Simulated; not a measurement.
# Sn2As2O3ZrCa, PBE: a self-consistent calculation at fixed positions

Program: an electronic-structure code (development build), plane waves with its own PAW datasets. The cell is a stack of two films. It was generated, and needn't be a real material.

## Input

Lengths are in Å, energies in eV and positions fractional. Keys for the starting density, mixing and convergence are left out.

```yaml
crystal:
  lattice:
    - [4.186869, 0.133632, -0.115527]
    - [0.133632, 4.117799, -0.068659]
    - [-0.309592, -0.183994, 11.105693]
  atoms:
    - { symbol: Sn, position: [0.938906, 0.016441, 0.212833] }
    - { symbol: Sn, position: [0.433722, 0.520522, 0.506868] }
    - { symbol: As, position: [0.91527, 0.524448, 0.076258] }
    - { symbol: As, position: [0.420462, 0.03417, 0.347309] }
    - { symbol: O, position: [0.073503, 0.506373, 0.70553] }
    - { symbol: O, position: [0.574922, 0.505027, 0.875578] }
    - { symbol: O, position: [0.086978, 0.990305, 0.870886] }
    - { symbol: Zr, position: [0.060327, 0.546479, 0.876225] }
    - { symbol: Ca, position: [0.569401, 0.998722, 0.711004] }
kpoints:
  mp_grid: { grid: [4, 5, 2], shift: [0.0, 0.5, 0.0] }
magnetization:
  spin_polarized: false
scf:
  occupations: { method: fermi_dirac }
  lower_state_search: "off"
hamiltonian:
  pseudopotentials: { kind: paw }
  xc: pbe
basis:
  ecutwfc: 420
```

## Result

- Free energy: -29466.1870 eV per cell, -3274.0208 eV per atom (its zero depends on the PAW datasets)
- Energy extrapolated to zero smearing: -29466.1401 eV per cell
- Valence electrons: 98
- k-points at the start of the run: 22
- Spin: not polarised

Electrons near each atom are the smooth valence density's integral over a sphere (radii in Å: Sn 1.40, As 1.40, O 0.95, Zr 1.40, Ca 1.40). The spheres may overlap, only waves up to 11 Å⁻¹ are summed, and the values aren't ionic charges.

| Atom | Electrons |
|---|---|
| Sn 1 | 12.41 |
| Sn 2 | 12.19 |
| As 3 | 14.23 |
| As 4 | 14.18 |
| O 5 | 5.64 |
| O 6 | 5.68 |
| O 7 | 5.77 |
| Zr 8 | 11.10 |
| Ca 9 | 8.34 |

Long-wave Fourier components of the smooth valence density, as its integral over the cell times exp(-iG·r), in electrons:

| h k l | d, Å | Re | Im |
|---|---|---|---|
| 0 0 1 | 11.089 | 6.77 | 0.28 |
| 0 0 2 | 5.545 | -7.65 | 9.29 |
| 1 0 0 | 4.176 | 5.45 | -2.68 |
| 0 1 0 | 4.110 | -6.09 | 2.61 |
| 1 0 -1 | 3.979 | 27.5 | 13.2 |
| 0 1 -1 | 3.893 | -5.80 | 20.6 |
| 1 0 1 | 3.840 | 34.1 | 8.89 |
| 0 1 1 | 3.816 | -14.4 | -13.8 |
| 0 0 3 | 3.696 | -7.39 | -1.72 |
| 1 0 -2 | 3.425 | -19.5 | 11.3 |
| 0 1 -2 | 3.351 | -28.9 | -5.44 |
| 0 1 2 | 3.255 | -26.3 | 12.3 |
| 1 0 2 | 3.252 | 7.35 | -14.9 |
| 1 1 0 | 3.026 | -9.14 | 1.87 |

This state isn't known to be the ground state.
